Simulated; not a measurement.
# ZnMgC2O6, a composed functional: a self-consistent calculation at fixed positions

Program: an electronic-structure code (development build), plane waves with its own PAW datasets. The cell is a known structure type with other elements put in, at an estimated volume. It was generated, and needn't be a real material.

## Input

Lengths are in Å, energies in eV and positions fractional. Keys for the starting density, mixing and convergence are left out.

```yaml
crystal:
  lattice:
    - [2.284846, 3.957467, 0.0]
    - [-2.284846, 3.957467, 0.0]
    - [0.0, -2.638311, 4.987412]
  atoms:
    - { symbol: Zn, position: [0.0, 0.0, 0.0] }
    - { symbol: Mg, position: [0.5, 0.5, 0.5] }
    - { symbol: C, position: [0.2435, 0.2435, 0.7305] }
    - { symbol: C, position: [0.7565, 0.7565, 0.2695] }
    - { symbol: O, position: [0.7618, 0.7662, 0.8367] }
    - { symbol: O, position: [0.3087, 0.7618, 0.8367] }
    - { symbol: O, position: [0.7662, 0.3087, 0.8367] }
    - { symbol: O, position: [0.2382, 0.2338, 0.1633] }
    - { symbol: O, position: [0.6913, 0.2382, 0.1633] }
    - { symbol: O, position: [0.2338, 0.6913, 0.1633] }
kpoints:
  mp_grid: { grid: [5, 5, 4], shift: [0.0, 0.0, 0.0] }
magnetization:
  spin_polarized: false
scf:
  occupations: { method: methfessel_paxton, width: 0.0158 }
  lower_state_search: "off"
hamiltonian:
  pseudopotentials: { kind: paw }
  xc: { exchange: r2scan, correlation: pbe }
basis:
  ecutwfc: 500
```

## Result

- Free energy: -9131.3412 eV per cell, -913.1341 eV per atom (its zero depends on the PAW datasets)
- Energy extrapolated to zero smearing: -9131.3412 eV per cell
- Valence electrons: 66
- k-points at the start of the run: 51
- Spin: not polarised

Electrons near each atom are the smooth valence density's integral over a sphere (radii in Å: Zn 1.40, Mg 1.40, C 1.06, O 0.95). The spheres may overlap, only waves up to 11 Å⁻¹ are summed, and the values aren't ionic charges.

| Atom | Electrons |
|---|---|
| Zn 1 | 16.88 |
| Mg 2 | 9.63 |
| C 3 | 2.80 |
| C 4 | 2.80 |
| O 5 | 5.67 |
| O 6 | 5.67 |
| O 7 | 5.67 |
| O 8 | 5.67 |
| O 9 | 5.67 |
| O 10 | 5.67 |

Long-wave Fourier components of the smooth valence density, as its integral over the cell times exp(-iG·r), in electrons:

| h k l | d, Å | Re | Im |
|---|---|---|---|
| 0 0 1 | 4.987 | 17.7 | 0.00 |
| 0 1 0 | 3.826 | -0.16 | 0.00 |
| 1 0 0 | 3.826 | -0.16 | 0.00 |
| 1 1 -1 | 3.826 | -0.16 | 0.00 |
| 1 1 0 | 3.498 | 19.5 | 0.00 |
| 0 1 -1 | 3.498 | 19.5 | 0.00 |
| 1 0 -1 | 3.498 | 19.5 | 0.00 |
| 0 1 1 | 2.718 | 9.65 | 0.00 |
| 1 0 1 | 2.718 | 9.65 | 0.00 |
| 1 1 -2 | 2.718 | 9.65 | 0.00 |
| 0 0 2 | 2.494 | 0.10 | 0.00 |
| 1 1 1 | 2.387 | 8.90 | 0.00 |
| 0 1 -2 | 2.387 | 8.91 | 0.00 |
| 1 0 -2 | 2.387 | 8.91 | 0.00 |

This state isn't known to be the ground state.
